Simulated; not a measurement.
# RbSbCl3, PBE: a self-consistent calculation at fixed positions

Program: an electronic-structure code (development build), plane waves with its own PAW datasets. The cell is a known structure type with other elements put in, at an estimated volume. It was generated, and needn't be a real material.

## Input

Lengths are in Å, energies in eV and positions fractional. Keys for the starting density, mixing and convergence are left out.

```yaml
crystal:
  lattice:
    - [5.415642, 0.0, 0.0]
    - [0.0, 5.415642, 0.0]
    - [0.0, 0.0, 5.415642]
  atoms:
    - { symbol: Rb, position: [0.0, 0.0, 0.0] }
    - { symbol: Sb, position: [0.5, 0.5, 0.5] }
    - { symbol: Cl, position: [0.0, 0.5, 0.5] }
    - { symbol: Cl, position: [0.5, 0.0, 0.5] }
    - { symbol: Cl, position: [0.5, 0.5, 0.0] }
kpoints:
  mp_grid: { grid: [4, 4, 4], shift: [0.0, 0.0, 0.0] }
magnetization:
  spin_polarized: false
scf:
  occupations: { method: fermi_dirac }
  lower_state_search: "off"
hamiltonian:
  pseudopotentials: { kind: paw }
  xc: pbe
basis:
  ecutwfc: 420
```

## Result

- Free energy: -12995.9193 eV per cell, -2599.1839 eV per atom (its zero depends on the PAW datasets)
- Energy extrapolated to zero smearing: -12995.8920 eV per cell
- Valence electrons: 45
- k-points at the start of the run: 10
- Spin: not polarised

Electrons near each atom are the smooth valence density's integral over a sphere (radii in Å: Rb 1.40, Sb 1.40, Cl 1.28). The spheres may overlap, only waves up to 11 Å⁻¹ are summed, and the values aren't ionic charges.

| Atom | Electrons |
|---|---|
| Rb 1 | 7.41 |
| Sb 2 | 12.92 |
| Cl 3 | 6.20 |
| Cl 4 | 6.20 |
| Cl 5 | 6.20 |

Long-wave Fourier components of the smooth valence density, as its integral over the cell times exp(-iG·r), in electrons:

| h k l | d, Å | Re | Im |
|---|---|---|---|
| 0 0 1 | 5.416 | -11.3 | 0.00 |
| 0 1 0 | 5.416 | -11.3 | 0.00 |
| 1 0 0 | 5.416 | -11.3 | 0.00 |
| 0 1 1 | 3.829 | 11.1 | 0.00 |
| 0 1 -1 | 3.829 | 11.1 | 0.00 |
| 1 0 1 | 3.829 | 11.1 | 0.00 |
| 1 0 -1 | 3.829 | 11.1 | 0.00 |
| 1 1 0 | 3.829 | 11.1 | 0.00 |
| 1 -1 0 | 3.829 | 11.1 | 0.00 |
| 1 1 1 | 3.127 | 6.43 | 0.00 |
| 1 1 -1 | 3.127 | 6.43 | 0.00 |
| 1 -1 1 | 3.127 | 6.43 | 0.00 |
| 1 -1 -1 | 3.127 | 6.43 | 0.00 |
| 0 0 2 | 2.708 | 20.6 | 0.00 |

This state isn't known to be the ground state.
